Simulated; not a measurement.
# Os4As8, r2SCAN: a self-consistent calculation at fixed positions

Program: an electronic-structure code (development build), plane waves with its own PAW datasets. The cell is strained, with displaced atoms. It was generated, and needn't be a real material.

## Input

Lengths are in Å, energies in eV and positions fractional. Keys for the starting density, mixing and convergence are left out.

```yaml
crystal:
  lattice:
    - [5.399754, -0.061447, -0.114286]
    - [-0.070184, 6.155698, -0.023027]
    - [-0.126596, -0.022332, 5.984779]
  atoms:
    - { symbol: Os, position: [0.018891, 0.012829, 0.006517] }
    - { symbol: Os, position: [0.99195, 0.003541, 0.486557] }
    - { symbol: Os, position: [0.536152, 0.494263, 0.231589] }
    - { symbol: Os, position: [0.528536, 0.509403, 0.760339] }
    - { symbol: As, position: [0.160903, 0.392819, 0.021225] }
    - { symbol: As, position: [0.159038, 0.379016, 0.503914] }
    - { symbol: As, position: [0.843471, 0.636497, 0.988557] }
    - { symbol: As, position: [0.812009, 0.634402, 0.514253] }
    - { symbol: As, position: [0.704315, 0.143464, 0.238276] }
    - { symbol: As, position: [0.658957, 0.136589, 0.763276] }
    - { symbol: As, position: [0.34577, 0.881983, 0.276943] }
    - { symbol: As, position: [0.293675, 0.855621, 0.772259] }
kpoints:
  mp_grid: { grid: [4, 3, 3], shift: [0.0, 0.5, 0.5] }
magnetization:
  spin_polarized: false
scf:
  occupations: { method: gaussian, width: 0.143 }
  lower_state_search: "off"
hamiltonian:
  pseudopotentials: { kind: paw }
  xc: r2scan
basis:
  ecutwfc: 500
```

## Result

- Free energy: -84507.8465 eV per cell, -7042.3205 eV per atom (its zero depends on the PAW datasets)
- Energy extrapolated to zero smearing: -84507.8420 eV per cell
- Valence electrons: 184
- k-points at the start of the run: 19
- Spin: not polarised

Electrons near each atom are the smooth valence density's integral over a sphere (radii in Å: Os 1.40, As 1.40). The spheres may overlap, only waves up to 11 Å⁻¹ are summed, and the values aren't ionic charges.

| Atom | Electrons |
|---|---|
| Os 1 | 15.31 |
| Os 2 | 15.24 |
| Os 3 | 15.25 |
| Os 4 | 15.35 |
| As 5 | 14.49 |
| As 6 | 14.24 |
| As 7 | 14.78 |
| As 8 | 14.69 |
| As 9 | 14.72 |
| As 10 | 14.29 |
| As 11 | 14.31 |
| As 12 | 14.46 |

Long-wave Fourier components of the smooth valence density, as the integral over the cell of the density times exp(-iG·r), in electrons:

| h k l | d, Å | Re | Im |
|---|---|---|---|
| 0 1 0 | 6.154 | -2.61 | 0.39 |
| 0 0 1 | 5.981 | 4.13 | -0.95 |
| 1 0 0 | 5.395 | 4.87 | 5.59 |
| 0 1 -1 | 4.307 | 3.21 | 1.57 |
| 0 1 1 | 4.272 | -7.05 | -4.04 |
| 1 -1 0 | 4.104 | 13.0 | -3.87 |
| 1 0 -1 | 4.093 | -1.15 | 0.15 |
| 1 1 0 | 4.011 | 18.8 | -5.89 |
| 1 0 1 | 3.924 | 0.48 | -1.92 |
| 1 -1 -1 | 3.427 | -7.56 | -1.37 |
| 1 1 -1 | 3.390 | 4.98 | 2.82 |
| 1 -1 1 | 3.342 | 3.48 | -2.57 |
| 1 1 1 | 3.276 | 0.68 | 2.28 |
| 0 2 0 | 3.077 | 31.7 | -2.43 |

This state isn't known to be the ground state.
